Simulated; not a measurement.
# RbF3V, a composed functional: a self-consistent calculation at fixed positions

Program: an electronic-structure code (development build), plane waves with its own PAW datasets. The cell is strained, with displaced atoms. It was generated, and needn't be a real material.

## Input

Lengths are in Å, energies in eV and positions fractional. Keys for the starting density, mixing and convergence are left out.

```yaml
crystal:
  lattice:
    - [4.280604, -0.009747, 0.059665]
    - [-0.009747, 4.010216, -0.058726]
    - [0.059665, -0.058726, 4.014626]
  atoms:
    - { symbol: Rb, position: [0.97283, 0.991337, 0.004083] }
    - { symbol: F, position: [0.551811, 0.49095, 0.992741] }
    - { symbol: F, position: [0.028097, 0.497013, 0.491858] }
    - { symbol: F, position: [0.507781, 0.988254, 0.534227] }
    - { symbol: V, position: [0.456016, 0.458385, 0.475335], spin: 2.0 }
kpoints:
  mp_grid: { grid: [4, 5, 5], shift: [0, 0, 0] }
magnetization:
  spin_polarized: true
scf:
  occupations: { method: fermi_dirac }
hamiltonian:
  pseudopotentials: { kind: paw }
  xc:
    exchange: pbe
    correlation: pbe
    exx: { coeff: 0.211, omega: 0.321 }
basis:
  ecutwfc: 420
```

## Result

- Free energy: -8610.6142 eV per cell, -1722.1228 eV per atom (its zero depends on the PAW datasets)
- Energy extrapolated to zero smearing: -8610.6142 eV per cell
- Valence electrons: 43
- k-points at the start of the run: 51
- Spin: collinear
- Total spin moment of the cell: about 3.0 μB

Electrons near each atom are the smooth valence density's integral over a sphere (radii in Å: Rb 1.40, F 0.96, V 1.40). The spheres may overlap, only waves up to 11 Å⁻¹ are summed, and the values aren't ionic charges. The spin moments are the program's own, from other spheres that don't overlap.

| Atom | Electrons | Spin moment, μB |
|---|---|---|
| Rb 1 | 7.51 | 0.00 |
| F 2 | 6.79 | 0.03 |
| F 3 | 6.81 | 0.04 |
| F 4 | 6.80 | 0.03 |
| V 5 | 12.75 | 2.02 |

Long-wave Fourier components of the smooth valence density, as its integral over the cell times exp(-iG·r), in electrons:

| h k l | d, Å | Re | Im |
|---|---|---|---|
| 1 0 0 | 4.279 | -9.97 | -0.55 |
| 0 0 1 | 4.012 | -10.1 | -0.38 |
| 0 1 0 | 4.009 | -10.1 | -2.25 |
| 1 0 1 | 2.970 | 6.20 | 4.90 |
| 1 -1 0 | 2.932 | 6.60 | 0.29 |
| 1 1 0 | 2.920 | 5.40 | 4.43 |
| 1 0 -1 | 2.886 | 7.04 | 5.88 |
| 0 1 -1 | 2.878 | 6.90 | -0.60 |
| 0 1 1 | 2.795 | 5.84 | 3.95 |
| 1 -1 1 | 2.415 | 9.71 | -4.87 |
| 1 1 -1 | 2.363 | 9.93 | -3.29 |
| 1 1 1 | 2.359 | 11.3 | -6.39 |
| 1 -1 -1 | 2.322 | 9.22 | -1.29 |
| 2 0 0 | 2.140 | 19.3 | -0.48 |

This state isn't known to be the ground state.
